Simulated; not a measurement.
# PrO3Rh, r2SCAN +U: a self-consistent calculation at fixed positions

Program: an electronic-structure code (development build), plane waves with its own PAW datasets. The cell is a known structure type with other elements put in, at an estimated volume. It was generated, and needn't be a real material.

## Input

Lengths are in Å, energies in eV and positions fractional. Keys for the starting density, mixing and convergence are left out.

```yaml
crystal:
  lattice:
    - [3.809573, 0.0, 0.0]
    - [0.0, 3.809573, 0.0]
    - [0.0, 0.0, 3.809573]
  atoms:
    - { symbol: Pr, position: [0.0, 0.0, 0.0], spin: 2.0 }
    - { symbol: O, position: [0.5, 0.5, 0.0], spin: 0.0 }
    - { symbol: O, position: [0.0, 0.5, 0.5], spin: 0.0 }
    - { symbol: O, position: [0.5, 0.0, 0.5], spin: 0.0 }
    - { symbol: Rh, position: [0.5, 0.5, 0.5], spin: 1.0 }
kpoints:
  mp_grid: { grid: [5, 5, 5], shift: [0.0, 0.0, 0.0] }
magnetization:
  spin_polarized: true
scf:
  occupations: { method: gaussian, width: 0.0658 }
hamiltonian:
  pseudopotentials: { kind: paw }
  xc: r2scan
  hubbard:
    projectors: all-electron-ortho-atomic
    sites:
      - { species: Pr, l: f, u: 6.26, j: 0.98 }
      - { species: Rh, l: d, u: 3.35, j: 0.81 }
    double_counting: amf
basis:
  ecutwfc: 500
```

## Result

- Free energy: -15077.6587 eV per cell, -3015.5317 eV per atom (its zero depends on the PAW datasets)
- Energy extrapolated to zero smearing: -15077.6587 eV per cell
- Valence electrons: 48
- k-points at the start of the run: 63 (the crystal's symmetry wasn't imposed)
- Spin: collinear
- Total spin moment of the cell: about 0.0 μB

Electrons near each atom are the smooth valence density's integral over a sphere (radii in Å: Pr 1.40, O 0.95, Rh 1.40). The spheres may overlap, only waves up to 11 Å⁻¹ are summed, and the values aren't ionic charges. The spin moments are the program's own, from other spheres that don't overlap.

| Atom | Electrons | Spin moment, μB |
|---|---|---|
| Pr 1 | 10.28 | -0.01 |
| O 2 | 5.87 | 0.01 |
| O 3 | 5.88 | 0.00 |
| O 4 | 5.87 | 0.01 |
| Rh 5 | 17.69 | 0.00 |

Long-wave Fourier components of the smooth valence density, as its integral over the cell times exp(-iG·r), in electrons:

| h k l | d, Å | Re | Im |
|---|---|---|---|
| 0 0 1 | 3.810 | -10.1 | 0.00 |
| 0 1 0 | 3.810 | -10.1 | 0.00 |
| 1 0 0 | 3.810 | -10.1 | 0.00 |
| 0 1 1 | 2.694 | 10.1 | 0.00 |
| 0 1 -1 | 2.694 | 10.1 | 0.00 |
| 1 0 1 | 2.694 | 10.1 | 0.00 |
| 1 0 -1 | 2.694 | 10.1 | 0.00 |
| 1 1 0 | 2.694 | 10.1 | 0.00 |
| 1 -1 0 | 2.694 | 10.1 | 0.00 |
| 1 1 1 | 2.200 | 5.84 | 0.00 |
| 1 1 -1 | 2.200 | 5.84 | 0.00 |
| 1 -1 1 | 2.200 | 5.84 | 0.00 |
| 1 -1 -1 | 2.200 | 5.84 | 0.00 |
| 0 0 2 | 1.905 | 16.7 | 0.00 |

This state isn't known to be the ground state. An open f shell has many self-consistent states, and a run often ends in a higher one.
